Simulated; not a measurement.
# NaO2Cu, a composed functional: a self-consistent calculation at fixed positions

Program: an electronic-structure code (development build), plane waves with its own PAW datasets. The cell is strained, with displaced atoms. It was generated, and needn't be a real material.

## Input

Lengths are in Å, energies in eV and positions fractional. Keys for the starting density, mixing and convergence are left out.

```yaml
crystal:
  lattice:
    - [0.002212, 2.747129, 0.006373]
    - [3.149899, -1.371007, 0.00717]
    - [-0.069358, 1.361358, -5.243264]
  atoms:
    - { symbol: Na, position: [0.495666, 0.491486, 0.504242] }
    - { symbol: O, position: [0.320588, 0.875702, 0.237653] }
    - { symbol: O, position: [0.711202, 0.146644, 0.779534] }
    - { symbol: Cu, position: [0.994765, 0.985812, 0.011057], spin: 1.0 }
kpoints:
  mp_grid: { grid: [4, 3, 2], shift: [0, 0, 0] }
magnetization:
  spin_polarized: true
scf:
  occupations: { method: fermi_dirac, width: 0.0603 }
hamiltonian:
  pseudopotentials: { kind: paw }
  xc:
    exchange: pbe
    correlation: pbe
    exx: { coeff: 0.301, omega: 0.129 }
basis:
  ecutwfc: 420
```

## Result

The hybrid ran on the mesh above. Its free energy and density were then corrected to a 7×6×4 mesh, by adding the change that a PBE run showed between the two meshes.

- Free energy: -9243.4215 eV per cell, -2310.8554 eV per atom (its zero depends on the PAW datasets)
- Valence electrons: 40
- k-points at the start of the run: 14
- Spin: collinear, with every site's spin moment under 0.01 μB

Electrons near each atom are the smooth valence density's integral over a sphere (radii in Å: Na 1.40, O 0.95, Cu 1.40). The spheres may overlap, only waves up to 11 Å⁻¹ are summed, and the values aren't ionic charges.

| Atom | Electrons |
|---|---|
| Na 1 | 8.49 |
| O 2 | 5.67 |
| O 3 | 5.64 |
| Cu 4 | 19.45 |

Long-wave Fourier components of the smooth valence density, as its integral over the cell times exp(-iG·r), in electrons:

| h k l | d, Å | Re | Im |
|---|---|---|---|
| 0 0 1 | 5.246 | 10.5 | -1.04 |
| 0 1 0 | 3.151 | 13.9 | 0.51 |
| 0 1 -1 | 2.721 | 14.4 | 2.76 |
| 0 1 1 | 2.681 | 26.7 | -0.42 |
| 0 0 2 | 2.623 | 11.8 | -1.35 |
| 1 0 0 | 2.456 | 4.34 | 0.51 |
| 1 -1 1 | 2.449 | 3.09 | -0.98 |
| 1 -1 0 | 2.446 | 11.9 | -0.68 |
| 1 0 1 | 2.444 | 11.7 | 0.69 |
| 1 0 -1 | 2.055 | 22.6 | 1.22 |
| 1 -1 2 | 2.045 | 21.8 | -3.37 |
| 1 -1 -1 | 2.041 | 7.63 | 0.17 |
| 1 0 2 | 2.034 | 6.54 | -1.17 |
| 0 1 -2 | 2.033 | 0.76 | 1.85 |

This state isn't known to be the ground state.
